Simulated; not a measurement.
# V2F4, PBE: a self-consistent calculation at fixed positions

Program: an electronic-structure code (development build), plane waves with its own PAW datasets. The cell is a known structure type with other elements put in, at an estimated volume. It was generated, and needn't be a real material.

## Input

Lengths are in Å, energies in eV and positions fractional. Keys for the starting density, mixing and convergence are left out.

```yaml
crystal:
  lattice:
    - [4.92294955, 0.0, 0.0]
    - [0.0, 4.92294955, 0.0]
    - [0.0, 0.0, 3.23610914]
  atoms:
    - { symbol: V, position: [0.0, 0.0, 0.0], spin: 3.0 }
    - { symbol: V, position: [0.5, 0.5, 0.5], spin: 3.0 }
    - { symbol: F, position: [0.304, 0.304, 0.0] }
    - { symbol: F, position: [0.696, 0.696, 0.0] }
    - { symbol: F, position: [0.804, 0.196, 0.5] }
    - { symbol: F, position: [0.196, 0.804, 0.5] }
kpoints:
  mp_grid: { grid: [4, 4, 6], shift: [0.0, 0.0, 0.0] }
magnetization:
  spin_polarized: true
scf:
  occupations: { method: gaussian, width: 0.0576 }
hamiltonian:
  pseudopotentials: { kind: paw }
  xc: pbe
basis:
  ecutwfc: 420
```

## Result

- Free energy: -9061.8507 eV per cell, -1510.3084 eV per atom (its zero depends on the PAW datasets)
- Energy extrapolated to zero smearing: -9061.8507 eV per cell
- Valence electrons: 54
- k-points at the start of the run: 24
- Spin: collinear
- Total spin moment of the cell: about 6.0 μB

Electrons near each atom are the smooth valence density's integral over a sphere (radii in Å: V 1.40, F 0.96). The spheres may overlap, only waves up to 11 Å⁻¹ are summed, and the values aren't ionic charges. The spin moments are the program's own, from other spheres that don't overlap.

| Atom | Electrons | Spin moment, μB |
|---|---|---|
| V 1 | 12.12 | 2.28 |
| V 2 | 12.12 | 2.28 |
| F 3 | 6.73 | 0.03 |
| F 4 | 6.73 | 0.03 |
| F 5 | 6.73 | 0.03 |
| F 6 | 6.73 | 0.03 |

Long-wave Fourier components of the smooth valence density, as its integral over the cell times exp(-iG·r), in electrons:

| h k l | d, Å | Re | Im |
|---|---|---|---|
| 1 1 0 | 3.481 | 20.8 | 0.00 |
| 1 -1 0 | 3.481 | 20.8 | 0.00 |
| 0 1 1 | 2.704 | 8.72 | 0.00 |
| 0 1 -1 | 2.704 | 8.72 | 0.00 |
| 1 0 1 | 2.704 | 8.72 | 0.00 |
| 1 0 -1 | 2.704 | 8.72 | 0.00 |
| 0 2 0 | 2.462 | -0.52 | 0.00 |
| 2 0 0 | 2.462 | -0.52 | 0.00 |
| 1 1 1 | 2.370 | -16.7 | 0.00 |
| 1 1 -1 | 2.370 | -16.7 | 0.00 |
| 1 -1 1 | 2.370 | 16.7 | 0.00 |
| 1 -1 -1 | 2.370 | 16.7 | 0.00 |
| 1 2 0 | 2.202 | 10.4 | 0.00 |
| 1 -2 0 | 2.202 | -10.4 | 0.00 |

This state isn't known to be the ground state.
